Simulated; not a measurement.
# P2Fe2Se6, PBE: a self-consistent calculation at fixed positions

Program: an electronic-structure code (development build), plane waves with its own PAW datasets. The cell is strained, with displaced atoms. It was generated, and needn't be a real material.

## Input

Lengths are in Å, energies in eV and positions fractional. Keys for the starting density, mixing and convergence are left out.

```yaml
crystal:
  lattice:
    - [6.35359, -0.016331, -0.008226]
    - [-3.190938, 5.48942, -0.005167]
    - [-3.190175, 1.823961, 6.699947]
  atoms:
    - { symbol: P, position: [0.585337, 0.441625, 0.6601] }
    - { symbol: Fe, position: [0.820785, 0.162609, 0.486124] }
    - { symbol: Fe, position: [0.17867, 0.869063, 0.502284] }
    - { symbol: Se, position: [0.571912, 0.054995, 0.758652] }
    - { symbol: Se, position: [0.918303, 0.752188, 0.72743] }
    - { symbol: Se, position: [0.2228, 0.388468, 0.751154] }
    - { symbol: P, position: [0.451714, 0.562701, 0.331509] }
    - { symbol: Se, position: [0.381781, 0.940256, 0.20209] }
    - { symbol: Se, position: [0.097046, 0.285092, 0.215465] }
    - { symbol: Se, position: [0.724063, 0.588701, 0.249447] }
kpoints:
  mp_grid: { grid: [4, 4, 3], shift: [0.5, 0.0, 0.0] }
magnetization:
  spin_polarized: false
scf:
  occupations: { method: gaussian, width: 0.0604 }
  lower_state_search: "off"
hamiltonian:
  pseudopotentials: { kind: paw }
  xc: pbe
basis:
  ecutwfc: 420
```

## Result

- Free energy: -43283.8825 eV per cell, -4328.3882 eV per atom (its zero depends on the PAW datasets)
- Energy extrapolated to zero smearing: -43283.8767 eV per cell
- Valence electrons: 138
- k-points at the start of the run: 24
- Spin: not polarised

Electrons near each atom are the smooth valence density's integral over a sphere (radii in Å: P 1.39, Fe 1.40, Se 1.40). The spheres may overlap, only waves up to 11 Å⁻¹ are summed, and the values aren't ionic charges.

| Atom | Electrons |
|---|---|
| P 1 | 5.05 |
| Fe 2 | 15.10 |
| Fe 3 | 15.21 |
| Se 4 | 15.01 |
| Se 5 | 15.18 |
| Se 6 | 14.79 |
| P 7 | 5.38 |
| Se 8 | 14.85 |
| Se 9 | 15.06 |
| Se 10 | 15.27 |

Long-wave Fourier components of the smooth valence density, as its integral over the cell times exp(-iG·r), in electrons:

| h k l | d, Å | Re | Im |
|---|---|---|---|
| 0 0 1 | 6.699 | -27.3 | -0.41 |
| 1 -1 -1 | 5.314 | 4.83 | 6.49 |
| 0 1 0 | 5.293 | 11.3 | -2.49 |
| 1 0 0 | 5.286 | 6.80 | -3.74 |
| 1 -1 0 | 4.830 | -6.47 | -2.83 |
| 1 0 -1 | 4.822 | -8.77 | -8.06 |
| 0 1 1 | 4.805 | -10.1 | 2.53 |
| 1 -1 -2 | 3.713 | -9.63 | -1.21 |
| 0 1 -1 | 3.710 | -9.07 | -5.75 |
| 1 0 1 | 3.697 | -13.6 | -2.49 |
| 0 0 2 | 3.349 | -43.7 | -11.8 |
| 1 0 -2 | 3.248 | 17.5 | 4.02 |
| 1 -1 1 | 3.246 | 5.80 | 2.62 |
| 0 1 2 | 3.236 | 19.2 | -3.46 |

This state isn't known to be the ground state.
